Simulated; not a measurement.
# Pd2ErSn, a composed functional: a self-consistent calculation at fixed positions

Program: an electronic-structure code (development build), plane waves with its own PAW datasets. The cell is a known structure type with other elements put in, at an estimated volume. It was generated, and needn't be a real material.

## Input

Lengths are in Å, energies in eV and positions fractional. Keys for the starting density, mixing and convergence are left out.

```yaml
crystal:
  lattice:
    - [0.0, 3.297578, 3.297578]
    - [3.297578, 0.0, 3.297578]
    - [3.297578, 3.297578, 0.0]
  atoms:
    - { symbol: Pd, position: [0.25, 0.25, 0.25] }
    - { symbol: Pd, position: [0.75, 0.75, 0.75] }
    - { symbol: Er, position: [0.5, 0.5, 0.5] }
    - { symbol: Sn, position: [0.0, 0.0, 0.0] }
kpoints:
  mp_grid: { grid: [3, 3, 3], shift: [0, 0, 0] }
magnetization:
  spin_polarized: false
scf:
  occupations: { method: fermi_dirac }
hamiltonian:
  pseudopotentials: { kind: paw }
  xc:
    exchange: hjs_pbesol
    correlation: pbesol
    exx: { coeff: 0.317, omega: 0.28 }
basis:
  ecutwfc: 420
```

## Result

The hybrid ran on the mesh above. Its free energy and density were then corrected to a 5×5×5 mesh, by adding the change that a PBEsol run showed between the two meshes.

- Free energy: -31856.8745 eV per cell, -7964.2186 eV per atom (its zero depends on the PAW datasets)
- Valence electrons: 72
- Spin: not polarised

Electrons near each atom are the smooth valence density's integral over a sphere (radii in Å: Pd 1.40, Er 1.40, Sn 1.40). The spheres may overlap, only waves up to 11 Å⁻¹ are summed, and the values aren't ionic charges.

| Atom | Electrons |
|---|---|
| Pd 1 | 17.45 |
| Pd 2 | 17.45 |
| Er 3 | 20.28 |
| Sn 4 | 12.36 |

Long-wave Fourier components of the smooth valence density, as its integral over the cell times exp(-iG·r), in electrons:

| h k l | d, Å | Re | Im |
|---|---|---|---|
| 0 0 1 | 3.808 | -6.97 | 0.00 |
| 0 1 0 | 3.808 | -6.97 | 0.00 |
| 1 0 0 | 3.808 | -6.97 | 0.00 |
| 1 1 1 | 3.808 | -6.97 | 0.00 |
| 0 1 1 | 3.298 | -0.79 | 0.00 |
| 1 0 1 | 3.298 | -0.81 | 0.00 |
| 1 1 0 | 3.298 | -0.81 | 0.00 |
| 0 1 -1 | 2.332 | 36.6 | 0.00 |
| 1 0 -1 | 2.332 | 36.6 | 0.00 |
| 1 1 2 | 2.332 | 36.6 | 0.00 |
| 1 2 1 | 2.332 | 36.6 | 0.00 |
| 1 -1 0 | 2.332 | 36.6 | 0.00 |
| 2 1 1 | 2.332 | 36.6 | 0.00 |
| 0 1 2 | 1.988 | -5.12 | 0.00 |

This state isn't known to be the ground state.
